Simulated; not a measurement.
# RuSb3, a composed functional: a self-consistent calculation at fixed positions

Program: an electronic-structure code (development build), plane waves with its own PAW datasets. The cell is a crystal's, with a point defect. It was generated, and needn't be a real material.

## Input

Lengths are in Å, energies in eV and positions fractional. Keys for the starting density, mixing and convergence are left out.

```yaml
crystal:
  lattice:
    - [6.523435, -0.059841, -0.0139]
    - [-0.02992, 3.251624, 0.004373]
    - [-0.00695, 0.004373, 3.303377]
  atoms:
    - { symbol: Ru, position: [0.245893, 0.439972, 0.463816] }
    - { symbol: Sb, position: [0.740196, 0.498724, 0.529575] }
    - { symbol: Sb, position: [0.018658, 0.000408, 0.973883] }
    - { symbol: Sb, position: [0.508023, 0.044879, 0.036674] }
kpoints:
  mp_grid: { grid: [3, 6, 5], shift: [0.0, 0.0, 0.0] }
magnetization:
  spin_polarized: false
scf:
  occupations: { method: fermi_dirac }
  lower_state_search: "off"
hamiltonian:
  pseudopotentials: { kind: paw }
  xc:
    exchange: { pbe: { weight: 1.0, kappa: 0.749, mu: 0.1142 } }
    correlation: pbe
basis:
  ecutwfc: 420
```

## Result

- Free energy: -24966.4409 eV per cell, -6241.6102 eV per atom (its zero depends on the PAW datasets)
- Energy extrapolated to zero smearing: -24966.3926 eV per cell
- Valence electrons: 61
- k-points at the start of the run: 46
- Spin: not polarised

Electrons near each atom are the smooth valence density's integral over a sphere (radii in Å: Ru 1.40, Sb 1.40). The spheres may overlap, only waves up to 11 Å⁻¹ are summed, and the values aren't ionic charges.

| Atom | Electrons |
|---|---|
| Ru 1 | 15.29 |
| Sb 2 | 13.51 |
| Sb 3 | 13.41 |
| Sb 4 | 13.49 |

Long-wave Fourier components of the smooth valence density, as its integral over the cell times exp(-iG·r), in electrons:

| h k l | d, Å | Re | Im |
|---|---|---|---|
| 1 0 0 | 6.523 | -0.50 | -2.05 |
| 0 0 1 | 3.303 | -0.92 | -1.25 |
| 2 0 0 | 3.261 | -1.17 | -4.87 |
| 0 1 0 | 3.251 | -0.58 | -6.60 |
| 1 0 -1 | 2.952 | 3.87 | -3.08 |
| 1 0 1 | 2.942 | -3.16 | 3.42 |
| 1 -1 0 | 2.931 | 3.95 | -2.75 |
| 1 1 0 | 2.889 | -2.71 | 1.84 |
| 2 0 -1 | 2.326 | 27.0 | -0.95 |
| 2 -1 0 | 2.324 | 27.3 | -1.88 |
| 0 1 1 | 2.320 | 25.6 | 0.66 |
| 2 0 1 | 2.316 | 27.2 | -1.16 |
| 0 1 -1 | 2.314 | 27.6 | 0.92 |
| 2 1 0 | 2.282 | 26.1 | -0.28 |

This state isn't known to be the ground state.
